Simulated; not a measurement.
# S4Fe2K2, r2SCAN +U: a self-consistent calculation at fixed positions

Program: an electronic-structure code (development build), plane waves with its own PAW datasets. The cell matches entry 1527168 of the Crystallography Open Database, at 0.980 times its volume per atom.

## Input

Lengths are in Å, energies in eV and positions fractional. Keys for the starting density, mixing and convergence are left out.

```yaml
crystal:
  lattice:
    - [3.50102551, 5.60164081, 0.0]
    - [3.50102551, -5.60164081, 0.0]
    - [2.05243523, 0.0, -4.95501878]
  atoms:
    - { symbol: S, position: [0.306, 0.084, 0.9] }
    - { symbol: S, position: [0.916, 0.694, 0.6] }
    - { symbol: S, position: [0.694, 0.916, 0.1] }
    - { symbol: S, position: [0.084, 0.306, 0.4] }
    - { symbol: Fe, position: [0.992, 0.008, 0.75] }
    - { symbol: Fe, position: [0.008, 0.992, 0.25] }
    - { symbol: K, position: [0.355, 0.645, 0.75] }
    - { symbol: K, position: [0.645, 0.355, 0.25] }
kpoints:
  mp_grid: { grid: [3, 3, 4], shift: [0.0, 0.0, 0.0] }
magnetization:
  spin_polarized: true
scf:
  occupations: { method: methfessel_paxton, width: 0.1871 }
hamiltonian:
  pseudopotentials: { kind: paw }
  xc: r2scan
  hubbard: { projectors: atomic, sites: [{ species: Fe, l: d, u_eff: 6.53 }] }
basis:
  ecutwfc: 500
```

## Result

- Free energy: -15681.1431 eV per cell, -1960.1429 eV per atom (its zero depends on the PAW datasets)
- Energy extrapolated to zero smearing: -15681.1431 eV per cell
- Valence electrons: 74
- k-points at the start of the run: 19 (the crystal's symmetry wasn't imposed)
- Spin: collinear
- Total spin moment of the cell: about 0.0 μB

Electrons near each atom are the smooth valence density's integral over a sphere (radii in Å: S 1.32, Fe 1.40, K 1.40). The spheres may overlap, only waves up to 11 Å⁻¹ are summed, and the values aren't ionic charges. The spin moments are the program's own, from other spheres that don't overlap.

| Atom | Electrons | Spin moment, μB |
|---|---|---|
| S 1 | 5.46 | 0.01 |
| S 2 | 5.46 | 0.01 |
| S 3 | 5.46 | -0.01 |
| S 4 | 5.46 | -0.01 |
| Fe 5 | 15.85 | 3.48 |
| Fe 6 | 15.85 | -3.48 |
| K 7 | 7.82 | 0.00 |
| K 8 | 7.82 | 0.00 |

Long-wave Fourier components of the smooth valence density, as its integral over the cell times exp(-iG·r), in electrons:

| h k l | d, Å | Re | Im |
|---|---|---|---|
| 0 1 0 | 5.602 | 24.4 | 0.00 |
| 1 0 0 | 5.602 | 24.4 | 0.00 |
| 1 -1 0 | 5.602 | 28.0 | 0.00 |
| 0 1 1 | 4.531 | -2.90 | 0.00 |
| 1 0 1 | 4.531 | 2.90 | 0.00 |
| 1 -1 1 | 3.711 | -5.67 | 0.00 |
| 1 -1 -1 | 3.711 | 5.67 | 0.00 |
| 1 1 0 | 3.235 | 25.1 | 0.00 |
| 1 -2 0 | 3.234 | 30.9 | 0.00 |
| 2 -1 0 | 3.234 | 30.9 | 0.00 |
| 0 1 -1 | 3.220 | 14.6 | 0.00 |
| 1 0 -1 | 3.220 | -14.6 | 0.00 |
| 1 -2 -1 | 2.982 | 4.57 | 0.00 |
| 2 -1 1 | 2.982 | -4.57 | 0.00 |

This state isn't known to be the ground state.
